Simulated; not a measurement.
# Cl3Al, PBE: a self-consistent calculation at fixed positions

Program: an electronic-structure code (development build), plane waves with its own PAW datasets. The cell is disordered. It was generated, and needn't be a real material.

## Input

Lengths are in Å, energies in eV and positions fractional. Keys for the starting density, mixing and convergence are left out.

```yaml
crystal:
  lattice:
    - [4.174357, 0.166215, 0.665019]
    - [0.472976, 4.634287, -0.636294]
    - [-0.025718, -0.251377, 4.792784]
  atoms:
    - { symbol: Cl, position: [0.519805, 0.992818, 0.076338] }
    - { symbol: Cl, position: [0.062832, 0.108253, 0.61548] }
    - { symbol: Cl, position: [0.116367, 0.524737, 0.102756] }
    - { symbol: Al, position: [0.52392, 0.546086, 0.552919] }
kpoints:
  mp_grid: { grid: [4, 4, 4], shift: [0.0, 0.5, 0.0] }
magnetization:
  spin_polarized: false
scf:
  occupations: { method: fermi_dirac }
  lower_state_search: "off"
hamiltonian:
  pseudopotentials: { kind: paw }
  xc: pbe
basis:
  ecutwfc: 420
```

## Result

- Free energy: -3775.9157 eV per cell, -943.9789 eV per atom (its zero depends on the PAW datasets)
- Energy extrapolated to zero smearing: -3775.8518 eV per cell
- Valence electrons: 24
- k-points at the start of the run: 32
- Spin: not polarised

Electrons near each atom are the smooth valence density's integral over a sphere (radii in Å: Cl 1.28, Al 1.40). The spheres may overlap, only waves up to 11 Å⁻¹ are summed, and the values aren't ionic charges.

| Atom | Electrons |
|---|---|
| Cl 1 | 6.05 |
| Cl 2 | 6.07 |
| Cl 3 | 6.06 |
| Al 4 | 1.33 |

Long-wave Fourier components of the smooth valence density, as the integral over the cell of the density times exp(-iG·r), in electrons:

| h k l | d, Å | Re | Im |
|---|---|---|---|
| 0 0 1 | 4.641 | 3.81 | -1.74 |
| 0 1 0 | 4.567 | 3.03 | -1.90 |
| 1 0 0 | 4.136 | 2.35 | -4.36 |
| 0 1 -1 | 3.659 | -3.74 | -0.02 |
| 1 0 1 | 3.399 | -3.83 | 1.71 |
| 1 1 0 | 3.322 | -4.05 | -0.33 |
| 0 1 1 | 2.961 | 0.45 | 4.24 |
| 1 -1 0 | 2.861 | -2.54 | 3.31 |
| 1 0 -1 | 2.849 | -2.66 | -2.33 |
| 1 -1 1 | 2.767 | -6.44 | 6.05 |
| 1 1 -1 | 2.715 | -8.58 | 0.60 |
| 1 1 1 | 2.688 | -2.00 | 7.35 |
| 0 0 2 | 2.321 | 2.06 | -5.92 |
| 0 2 0 | 2.283 | 4.42 | -2.44 |

This state isn't known to be the ground state.
